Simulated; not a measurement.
# FeHf, r2SCANh: a self-consistent calculation at fixed positions

Program: an electronic-structure code (development build), plane waves with its own PAW datasets. The cell is a known structure type with other elements put in, then strained and with its atoms displaced. It was generated, and needn't be a real material.

## Input

Lengths are in Å, energies in eV and positions fractional. Keys for the starting density, mixing and convergence are left out.

```yaml
crystal:
  lattice:
    - [3.26625, 0.006858, -0.075859]
    - [0.006858, 3.163822, 0.027471]
    - [-0.075859, 0.027471, 3.249786]
  atoms:
    - { symbol: Fe, position: [0.451736, 0.51195, 0.499396], spin: 4.0 }
    - { symbol: Hf, position: [0.997091, 0.033803, 0.982828], spin: 0.0 }
kpoints:
  mp_grid: { grid: [6, 6, 6], shift: [0, 0, 0] }
magnetization:
  spin_polarized: true
scf:
  occupations: { method: fermi_dirac, width: 0.0557 }
hamiltonian:
  pseudopotentials: { kind: paw }
  xc: r2scanh
basis:
  ecutwfc: 500
```

## Result

- Free energy: -20216.1410 eV per cell, -10108.0705 eV per atom (its zero depends on the PAW datasets)
- Energy extrapolated to zero smearing: -20216.1384 eV per cell
- Valence electrons: 42
- k-points at the start of the run: 112
- Spin: collinear
- Total spin moment of the cell: about 1.0 μB

Electrons near each atom are the smooth valence density's integral over a sphere (radii in Å: Fe 1.40, Hf 1.40). The spheres may overlap, only waves up to 11 Å⁻¹ are summed, and the values aren't ionic charges. The spin moments are the program's own, from other spheres that don't overlap.

| Atom | Electrons | Spin moment, μB |
|---|---|---|
| Fe 1 | 15.75 | 2.25 |
| Hf 2 | 24.04 | -0.52 |

Long-wave Fourier components of the smooth valence density, as its integral over the cell times exp(-iG·r), in electrons:

| h k l | d, Å | Re | Im |
|---|---|---|---|
| 1 0 0 | 3.264 | 6.85 | -3.28 |
| 0 0 1 | 3.247 | 6.17 | 1.93 |
| 0 1 0 | 3.163 | 5.78 | -2.92 |
| 1 0 -1 | 2.357 | 23.6 | 1.59 |
| 0 1 1 | 2.286 | 23.3 | -2.13 |
| 1 1 0 | 2.277 | 22.8 | -0.54 |
| 1 -1 0 | 2.266 | 22.2 | 6.64 |
| 1 0 1 | 2.250 | 22.5 | 4.54 |
| 0 1 -1 | 2.247 | 22.3 | -5.04 |
| 1 -1 -1 | 1.899 | 3.96 | -1.50 |
| 1 1 -1 | 1.882 | 3.15 | -5.09 |
| 1 1 1 | 1.847 | 3.52 | -2.70 |
| 1 -1 1 | 1.820 | 3.19 | 0.78 |
| 2 0 0 | 1.632 | 14.6 | 4.13 |

This state isn't known to be the ground state.
